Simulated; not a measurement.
# Cu2O4Cs2, r2SCAN: a self-consistent calculation at fixed positions

Program: an electronic-structure code (development build), plane waves with its own PAW datasets. The cell is strained, with displaced atoms. It was generated, and needn't be a real material.

## Input

Lengths are in Å, energies in eV and positions fractional. Keys for the starting density, mixing and convergence are left out.

```yaml
crystal:
  lattice:
    - [5.28302, 0.010498, 0.01825]
    - [2.629252, -6.146246, -0.018718]
    - [-0.018984, -0.024805, -5.497765]
  atoms:
    - { symbol: Cu, position: [0.004465, 0.00994, 0.760158] }
    - { symbol: Cu, position: [0.009015, 0.998476, 0.267842] }
    - { symbol: O, position: [0.096913, 0.809684, 0.999216] }
    - { symbol: O, position: [0.90864, 0.226813, 0.493354] }
    - { symbol: O, position: [0.914898, 0.195624, 0.007044] }
    - { symbol: O, position: [0.100247, 0.79819, 0.504932] }
    - { symbol: Cs, position: [0.322607, 0.362714, 0.743981] }
    - { symbol: Cs, position: [0.683777, 0.649746, 0.248524] }
kpoints:
  mp_grid: { grid: [4, 3, 4], shift: [0.5, 0.5, 0.0] }
magnetization:
  spin_polarized: false
scf:
  occupations: { method: fermi_dirac }
  lower_state_search: "off"
hamiltonian:
  pseudopotentials: { kind: paw }
  xc: r2scan
basis:
  ecutwfc: 500
```

## Result

- Free energy: -26906.9209 eV per cell, -3363.3651 eV per atom (its zero depends on the PAW datasets)
- Energy extrapolated to zero smearing: -26906.9192 eV per cell
- Valence electrons: 80
- k-points at the start of the run: 24
- Spin: not polarised

Electrons near each atom are the smooth valence density's integral over a sphere (radii in Å: Cu 1.40, O 0.95, Cs 1.40). The spheres may overlap, only waves up to 11 Å⁻¹ are summed, and the values aren't ionic charges.

| Atom | Electrons |
|---|---|
| Cu 1 | 19.66 |
| Cu 2 | 19.69 |
| O 3 | 5.63 |
| O 4 | 5.58 |
| O 5 | 5.64 |
| O 6 | 5.64 |
| Cs 7 | 6.69 |
| Cs 8 | 6.70 |

Long-wave Fourier components of the smooth valence density, as the integral over the cell of the density times exp(-iG·r), in electrons:

| h k l | d, Å | Re | Im |
|---|---|---|---|
| 0 1 0 | 6.151 | 33.2 | -0.88 |
| 0 0 1 | 5.497 | -1.04 | -0.22 |
| 1 0 0 | 4.861 | 47.1 | -1.92 |
| 1 1 0 | 4.847 | 45.3 | -3.34 |
| 0 1 1 | 4.117 | 8.86 | -0.09 |
| 0 1 -1 | 4.081 | -7.45 | 0.53 |
| 1 0 -1 | 3.660 | -8.08 | 0.46 |
| 1 1 -1 | 3.641 | 7.16 | -0.14 |
| 1 1 1 | 3.631 | -7.22 | 0.47 |
| 1 0 1 | 3.624 | 6.86 | -0.11 |
| 1 -1 0 | 3.246 | 30.8 | -0.48 |
| 1 2 0 | 3.233 | 28.9 | -2.42 |
| 0 2 0 | 3.076 | 12.2 | 0.13 |
| 1 -1 -1 | 2.809 | 2.68 | 0.19 |

This state isn't known to be the ground state.
